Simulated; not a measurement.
# Os4H12, r2SCAN: a self-consistent calculation at fixed positions

Program: an electronic-structure code (development build), plane waves with its own PAW datasets. The cell is a known structure type with other elements put in, then strained and with its atoms displaced. It was generated, and needn't be a real material.

## Input

Lengths are in Å, energies in eV and positions fractional. Keys for the starting density, mixing and convergence are left out.

```yaml
crystal:
  lattice:
    - [6.102362, -0.034933, 0.027953]
    - [-0.034933, 6.191018, -0.02628]
    - [0.027953, -0.02628, 6.047299]
  atoms:
    - { symbol: Os, position: [0.236676, 0.255626, 0.238444] }
    - { symbol: Os, position: [0.255068, 0.7568, 0.743479] }
    - { symbol: Os, position: [0.740178, 0.765511, 0.249714] }
    - { symbol: Os, position: [0.73964, 0.252371, 0.741004] }
    - { symbol: H, position: [0.20307, 0.492966, 0.98291] }
    - { symbol: H, position: [0.002819, 0.673683, 0.504224] }
    - { symbol: H, position: [0.814507, 0.506338, 0.013222] }
    - { symbol: H, position: [0.002643, 0.297273, 0.501412] }
    - { symbol: H, position: [0.996087, 0.186467, 0.485786] }
    - { symbol: H, position: [0.476178, 0.008906, 0.711558] }
    - { symbol: H, position: [0.005169, 0.814044, 0.499804] }
    - { symbol: H, position: [0.494219, 0.99777, 0.320055] }
    - { symbol: H, position: [0.305433, 0.487691, 0.004928] }
    - { symbol: H, position: [0.498983, 0.012941, 0.201766] }
    - { symbol: H, position: [0.682198, 0.508268, 0.999262] }
    - { symbol: H, position: [0.496327, 0.016492, 0.827285] }
kpoints:
  mp_grid: { grid: [3, 3, 3], shift: [0.0, 0.5, 0.5] }
magnetization:
  spin_polarized: false
scf:
  occupations: { method: fermi_dirac }
  lower_state_search: "off"
hamiltonian:
  pseudopotentials: { kind: paw }
  xc: r2scan
basis:
  ecutwfc: 500
```

## Result

- Free energy: -45748.9051 eV per cell, -2859.3066 eV per atom (its zero depends on the PAW datasets)
- Energy extrapolated to zero smearing: -45748.6465 eV per cell
- Valence electrons: 76
- k-points at the start of the run: 14
- Spin: not polarised

Electrons near each atom are the smooth valence density's integral over a sphere (radii in Å: Os 1.40, H 0.66). The spheres may overlap, only waves up to 11 Å⁻¹ are summed, and the values aren't ionic charges.

| Atom | Electrons |
|---|---|
| Os 1 | 14.29 |
| Os 2 | 14.28 |
| Os 3 | 14.27 |
| Os 4 | 14.27 |
| H 5 | 0.88 |
| H 6 | 0.66 |
| H 7 | 0.71 |
| H 8 | 0.83 |
| H 9 | 0.82 |
| H 10 | 0.81 |
| H 11 | 0.67 |
| H 12 | 0.79 |
| H 13 | 0.88 |
| H 14 | 0.79 |
| H 15 | 0.71 |
| H 16 | 0.80 |

Long-wave Fourier components of the smooth valence density, as its integral over the cell times exp(-iG·r), in electrons:

| h k l | d, Å | Re | Im |
|---|---|---|---|
| 0 1 0 | 6.191 | 1.27 | -0.35 |
| 1 0 0 | 6.102 | -1.09 | -0.28 |
| 0 0 1 | 6.047 | -0.24 | -0.05 |
| 1 -1 0 | 4.370 | -2.98 | 2.04 |
| 0 1 -1 | 4.344 | -2.94 | -0.28 |
| 1 1 0 | 4.321 | -3.03 | -0.41 |
| 1 0 1 | 4.315 | -2.68 | -2.44 |
| 0 1 1 | 4.307 | -3.00 | -1.14 |
| 1 0 -1 | 4.276 | -3.24 | 0.43 |
| 1 -1 1 | 3.563 | 5.95 | -41.7 |
| 1 -1 -1 | 3.521 | -2.04 | 41.5 |
| 1 1 1 | 3.517 | -2.03 | 41.6 |
| 1 1 -1 | 3.515 | -1.98 | -41.3 |
| 0 2 0 | 3.095 | -34.0 | 3.17 |

This state isn't known to be the ground state.
